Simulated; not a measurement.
# K4Ga2P4, PBE: a self-consistent calculation at fixed positions

Program: an electronic-structure code (development build), plane waves with its own PAW datasets. The cell is a known structure type with other elements put in, at an estimated volume. It was generated, and needn't be a real material.

## Input

Lengths are in Å, energies in eV and positions fractional. Keys for the starting density, mixing and convergence are left out.

```yaml
crystal:
  lattice:
    - [6.647111, 0.0, 0.0]
    - [3.323556, -7.054415, 0.0]
    - [0.0, 0.0, -5.834571]
  atoms:
    - { symbol: K, position: [0.78674, 0.42652, 0.75] }
    - { symbol: K, position: [0.21326, 0.57348, 0.25] }
    - { symbol: K, position: [0.41364, 0.17272, 0.75] }
    - { symbol: K, position: [0.58636, 0.82728, 0.25] }
    - { symbol: Ga, position: [0.0, 0.0, 0.0] }
    - { symbol: Ga, position: [0.0, 0.0, 0.5] }
    - { symbol: P, position: [0.27219, 0.79576, 0.75] }
    - { symbol: P, position: [0.72781, 0.20424, 0.25] }
    - { symbol: P, position: [0.06795, 0.20424, 0.25] }
    - { symbol: P, position: [0.93205, 0.79576, 0.75] }
kpoints:
  mp_grid: { grid: [3, 3, 3], shift: [0.0, 0.5, 0.0] }
magnetization:
  spin_polarized: false
scf:
  occupations: { method: gaussian, width: 0.014 }
  lower_state_search: "off"
hamiltonian:
  pseudopotentials: { kind: paw }
  xc: pbe
basis:
  ecutwfc: 420
```

## Result

- Free energy: -16740.4674 eV per cell, -1674.0467 eV per atom (its zero depends on the PAW datasets)
- Energy extrapolated to zero smearing: -16740.4665 eV per cell
- Valence electrons: 82
- k-points at the start of the run: 8
- Spin: not polarised

Electrons near each atom are the smooth valence density's integral over a sphere (radii in Å: K 1.40, Ga 1.40, P 1.39). The spheres may overlap, only waves up to 11 Å⁻¹ are summed, and the values aren't ionic charges.

| Atom | Electrons |
|---|---|
| K 1 | 7.84 |
| K 2 | 7.84 |
| K 3 | 7.83 |
| K 4 | 7.83 |
| Ga 5 | 12.43 |
| Ga 6 | 12.43 |
| P 7 | 4.65 |
| P 8 | 4.65 |
| P 9 | 4.65 |
| P 10 | 4.65 |

Long-wave Fourier components of the smooth valence density, as its integral over the cell times exp(-iG·r), in electrons:

| h k l | d, Å | Re | Im |
|---|---|---|---|
| 0 1 0 | 7.054 | 22.1 | 0.00 |
| 1 1 0 | 6.013 | 20.2 | 0.00 |
| 1 0 0 | 6.013 | 20.2 | 0.00 |
| 0 1 1 | 4.496 | 5.14 | 0.00 |
| 0 1 -1 | 4.496 | -5.14 | 0.00 |
| 1 1 1 | 4.187 | 2.48 | 0.00 |
| 1 1 -1 | 4.187 | -2.48 | 0.00 |
| 1 0 1 | 4.187 | -2.48 | 0.00 |
| 1 0 -1 | 4.187 | 2.48 | 0.00 |
| 1 2 0 | 3.839 | 11.5 | 0.00 |
| 1 -1 0 | 3.839 | 11.5 | 0.00 |
| 0 2 0 | 3.527 | 12.0 | 0.00 |
| 2 1 0 | 3.324 | 35.5 | 0.00 |
| 1 2 1 | 3.207 | -22.5 | 0.00 |

This state isn't known to be the ground state.
